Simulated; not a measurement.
# SH2, r2SCAN: a self-consistent calculation at fixed positions

Program: an electronic-structure code (development build), plane waves with its own PAW datasets. The system is an isolated atom, molecule or cluster in a periodic box.

## Input

Lengths are in Å, energies in eV and positions fractional. Keys for the starting density, mixing and convergence are left out.

```yaml
crystal:
  lattice:
    - [11.149602, 0.0, 0.0]
    - [0.0, 10.503816, 0.0]
    - [0.0, 0.0, 11.363569]
  atoms:
    - { symbol: S, position: [0.446589638, 0.468258985, 0.480680056], spin: 1.0 }
    - { symbol: H, position: [0.468840966, 0.531741015, 0.578912529] }
    - { symbol: H, position: [0.553410362, 0.490713906, 0.421087471] }
kpoints:
  mp_grid: { grid: [1, 1, 1], shift: [0.0, 0.0, 0.0] }
magnetization:
  spin_polarized: true
scf:
  occupations: { method: gaussian, width: 0.014 }
hamiltonian:
  pseudopotentials: { kind: paw }
  xc: r2scan
basis:
  ecutwfc: 500
total_charge: -1
```

## Result

- Free energy: -939.3245 eV per cell, -313.1082 eV per atom (its zero depends on the PAW datasets)
- Energy extrapolated to zero smearing: -939.3245 eV per cell
- Valence electrons: 9
- k-points at the start of the run: 1
- Spin: collinear, with every site's spin moment under 0.01 μB

Electrons near each atom are the smooth valence density's integral over a sphere (radii in Å: S 1.32, H 0.66). The spheres may overlap, only waves up to 11 Å⁻¹ are summed, and the values aren't ionic charges.

| Atom | Electrons |
|---|---|
| S 1 | 5.61 |
| H 2 | 0.78 |
| H 3 | 0.71 |

Long-wave Fourier components of the smooth valence density, as its integral over the cell times exp(-iG·r), in electrons:

| h k l | d, Å | Re | Im |
|---|---|---|---|
| 0 0 1 | 11.364 | -7.44 | -0.72 |
| 1 0 0 | 11.150 | -7.29 | -1.75 |
| 0 1 0 | 10.504 | -7.50 | -0.99 |
| 1 0 1 | 7.958 | 6.61 | 2.28 |
| 1 0 -1 | 7.958 | 6.62 | 1.08 |
| 0 1 1 | 7.713 | 6.59 | 1.64 |
| 0 1 -1 | 7.713 | 6.98 | 0.29 |
| 1 1 0 | 7.645 | 6.36 | 2.49 |
| 1 -1 0 | 7.645 | 6.94 | 0.71 |
| 1 1 1 | 6.343 | -5.60 | -2.91 |
| 1 1 -1 | 6.343 | -5.97 | -1.86 |
| 1 -1 1 | 6.343 | -6.49 | -1.27 |
| 1 -1 -1 | 6.343 | -6.16 | -0.07 |
| 0 0 2 | 5.682 | 5.65 | 1.19 |

This state isn't known to be the ground state.
